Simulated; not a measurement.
# BaSbHSn, r2SCAN: a self-consistent calculation at fixed positions

Program: an electronic-structure code (development build), plane waves with its own PAW datasets. The cell is a known structure type with other elements put in, at an estimated volume. It was generated, and needn't be a real material.

## Input

Lengths are in Å, energies in eV and positions fractional. Keys for the starting density, mixing and convergence are left out.

```yaml
crystal:
  lattice:
    - [4.705552, 0.0, 0.0]
    - [-2.352776, 4.075128, 0.0]
    - [0.0, 0.0, 5.468308]
  atoms:
    - { symbol: Ba, position: [0.0, 0.0, 0.0] }
    - { symbol: Sb, position: [0.6667, 0.3333, 0.5509] }
    - { symbol: H, position: [0.6667, 0.3333, 0.8737] }
    - { symbol: Sn, position: [0.3333, 0.6667, 0.4424] }
kpoints:
  mp_grid: { grid: [5, 5, 4], shift: [0.0, 0.0, 0.0] }
magnetization:
  spin_polarized: false
scf:
  occupations: { method: tetrahedron }
  lower_state_search: "off"
hamiltonian:
  pseudopotentials: { kind: paw }
  xc: r2scan
basis:
  ecutwfc: 500
```

## Result

- Free energy: -18518.7474 eV per cell, -4629.6869 eV per atom (its zero depends on the PAW datasets)
- Valence electrons: 40
- k-points at the start of the run: 33
- Spin: not polarised

Electrons near each atom are the smooth valence density's integral over a sphere (radii in Å: Ba 1.40, Sb 1.40, H 0.66, Sn 1.40). The spheres may overlap, only waves up to 11 Å⁻¹ are summed, and the values aren't ionic charges.

| Atom | Electrons |
|---|---|
| Ba 1 | 7.36 |
| Sb 2 | 13.31 |
| H 3 | 0.68 |
| Sn 4 | 12.38 |

Long-wave Fourier components of the smooth valence density, as its integral over the cell times exp(-iG·r), in electrons:

| h k l | d, Å | Re | Im |
|---|---|---|---|
| 0 0 1 | 5.468 | -15.3 | 0.42 |
| 1 0 0 | 4.075 | -5.75 | 1.36 |
| 0 1 0 | 4.075 | -5.75 | -1.36 |
| 1 -1 0 | 4.075 | -5.76 | -1.36 |
| 1 0 1 | 3.268 | 6.54 | -0.42 |
| 1 0 -1 | 3.268 | 17.9 | -0.12 |
| 0 1 1 | 3.268 | 17.9 | 0.12 |
| 0 1 -1 | 3.268 | 6.54 | 0.42 |
| 1 -1 1 | 3.268 | 17.9 | 0.12 |
| 1 -1 -1 | 3.268 | 6.55 | 0.42 |
| 0 0 2 | 2.734 | 14.9 | 0.58 |
| 1 1 0 | 2.353 | 15.9 | 0.00 |
| 2 -1 0 | 2.353 | 15.9 | 0.00 |
| 1 -2 0 | 2.353 | 15.9 | 0.00 |

This state isn't known to be the ground state.
